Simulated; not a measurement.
# Hg4La2, PBE: a self-consistent calculation at fixed positions

Program: an electronic-structure code (development build), plane waves with its own PAW datasets. The cell is strained, with displaced atoms. It was generated, and needn't be a real material.

## Input

Lengths are in Å, energies in eV and positions fractional. Keys for the starting density, mixing and convergence are left out.

```yaml
crystal:
  lattice:
    - [4.832529, -0.001368, -0.01187]
    - [-2.41745, 4.352517, -0.035894]
    - [-0.01747, -0.071087, 7.244281]
  atoms:
    - { symbol: Hg, position: [0.347502, 0.683884, 0.226702] }
    - { symbol: Hg, position: [0.332926, 0.67666, 0.726853] }
    - { symbol: Hg, position: [0.659149, 0.321002, 0.263741] }
    - { symbol: Hg, position: [0.672261, 0.352793, 0.77893] }
    - { symbol: La, position: [0.997042, 0.0009, 0.001559] }
    - { symbol: La, position: [0.97677, 0.972851, 0.492293] }
kpoints:
  mp_grid: { grid: [4, 4, 3], shift: [0.0, 0.0, 0.5] }
magnetization:
  spin_polarized: false
scf:
  occupations: { method: fermi_dirac }
  lower_state_search: "off"
hamiltonian:
  pseudopotentials: { kind: paw }
  xc: pbe
basis:
  ecutwfc: 420
```

## Result

- Free energy: -67756.6953 eV per cell, -11292.7825 eV per atom (its zero depends on the PAW datasets)
- Energy extrapolated to zero smearing: -67756.6132 eV per cell
- Valence electrons: 102
- k-points at the start of the run: 26
- Spin: not polarised

Electrons near each atom are the smooth valence density's integral over a sphere (radii in Å: Hg 1.40, La 1.40). The spheres may overlap, only waves up to 11 Å⁻¹ are summed, and the values aren't ionic charges.

| Atom | Electrons |
|---|---|
| Hg 1 | 18.71 |
| Hg 2 | 18.69 |
| Hg 3 | 18.71 |
| Hg 4 | 18.69 |
| La 5 | 8.23 |
| La 6 | 8.22 |

Long-wave Fourier components of the smooth valence density, as its integral over the cell times exp(-iG·r), in electrons:

| h k l | d, Å | Re | Im |
|---|---|---|---|
| 0 0 1 | 7.243 | 1.76 | -0.75 |
| 0 1 0 | 4.351 | -16.9 | 2.82 |
| 1 -1 0 | 4.226 | -18.9 | -1.08 |
| 1 0 0 | 4.224 | -19.9 | 1.66 |
| 0 1 -1 | 3.762 | 0.47 | 1.39 |
| 0 1 1 | 3.698 | -2.20 | -5.11 |
| 1 0 -1 | 3.671 | -0.96 | -1.22 |
| 1 -1 1 | 3.658 | 0.63 | -0.30 |
| 1 -1 -1 | 3.642 | -1.34 | -1.66 |
| 1 0 1 | 3.627 | -0.34 | 2.55 |
| 0 0 2 | 3.622 | -44.4 | -0.28 |
| 0 1 -2 | 2.811 | 16.8 | -0.35 |
| 1 0 -2 | 2.768 | 41.0 | -0.76 |
| 0 1 2 | 2.757 | 38.6 | -0.87 |

This state isn't known to be the ground state.
